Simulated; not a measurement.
# Cs2V2FeZnSe6, PBE: a self-consistent calculation at fixed positions

Program: an electronic-structure code (development build), plane waves with its own PAW datasets. The cell is a crystal's, with a point defect. It was generated, and needn't be a real material.

## Input

Lengths are in Å, energies in eV and positions fractional. Keys for the starting density, mixing and convergence are left out.

```yaml
crystal:
  lattice:
    - [3.869612, 0.002606, -0.044263]
    - [1.929842, -7.55311, -0.14393]
    - [0.117157, -0.169237, -10.588191]
  atoms:
    - { symbol: Cs, position: [0.768588, 0.509083, 0.740052] }
    - { symbol: Cs, position: [0.261289, 0.505549, 0.263201] }
    - { symbol: V, position: [0.053828, 0.989261, 0.990421] }
    - { symbol: V, position: [0.0007, 0.999406, 0.50341] }
    - { symbol: Fe, position: [0.465803, 0.073962, 0.757884] }
    - { symbol: Zn, position: [0.556859, 0.91959, 0.250878] }
    - { symbol: Se, position: [0.359205, 0.251022, 0.941615] }
    - { symbol: Se, position: [0.629725, 0.762291, 0.444883] }
    - { symbol: Se, position: [0.585053, 0.758603, 0.065639] }
    - { symbol: Se, position: [0.359828, 0.253035, 0.554787] }
    - { symbol: Se, position: [0.057514, 0.901057, 0.739975] }
    - { symbol: Se, position: [0.950818, 0.103428, 0.24706] }
kpoints:
  mp_grid: { grid: [5, 3, 2], shift: [0.5, 0.5, 0.5] }
magnetization:
  spin_polarized: false
scf:
  occupations: { method: fermi_dirac }
  lower_state_search: "off"
hamiltonian:
  pseudopotentials: { kind: paw }
  xc: pbe
basis:
  ecutwfc: 420
```

## Result

- Free energy: -57786.6430 eV per cell, -4815.5536 eV per atom (its zero depends on the PAW datasets)
- Energy extrapolated to zero smearing: -57786.4260 eV per cell
- Valence electrons: 168
- k-points at the start of the run: 15
- Spin: not polarised

Electrons near each atom are the smooth valence density's integral over a sphere (radii in Å: Cs 1.40, V 1.40, Fe 1.40, Zn 1.40, Se 1.40). The spheres may overlap, only waves up to 11 Å⁻¹ are summed, and the values aren't ionic charges.

| Atom | Electrons |
|---|---|
| Cs 1 | 6.72 |
| Cs 2 | 6.73 |
| V 3 | 11.74 |
| V 4 | 11.73 |
| Fe 5 | 15.70 |
| Zn 6 | 11.65 |
| Se 7 | 15.00 |
| Se 8 | 15.09 |
| Se 9 | 15.10 |
| Se 10 | 14.98 |
| Se 11 | 15.17 |
| Se 12 | 15.13 |

Long-wave Fourier components of the smooth valence density, as its integral over the cell times exp(-iG·r), in electrons:

| h k l | d, Å | Re | Im |
|---|---|---|---|
| 0 0 1 | 10.582 | -1.69 | 4.22 |
| 0 1 0 | 7.551 | 57.9 | -0.26 |
| 0 1 1 | 6.242 | 16.1 | 3.29 |
| 0 1 -1 | 6.056 | -14.3 | -4.45 |
| 0 0 2 | 5.291 | -1.09 | -0.52 |
| 0 1 2 | 4.400 | -7.40 | 1.34 |
| 0 1 -2 | 4.269 | -13.2 | 0.59 |
| 0 2 0 | 3.776 | -2.05 | 1.92 |
| 1 0 0 | 3.749 | -14.1 | -7.02 |
| 1 1 0 | 3.746 | -15.1 | -3.90 |
| 0 2 1 | 3.593 | -4.44 | 3.34 |
| 1 1 1 | 3.565 | -14.2 | -8.71 |
| 1 0 1 | 3.550 | 14.6 | -6.09 |
| 0 0 3 | 3.527 | -1.43 | -1.42 |

This state isn't known to be the ground state.
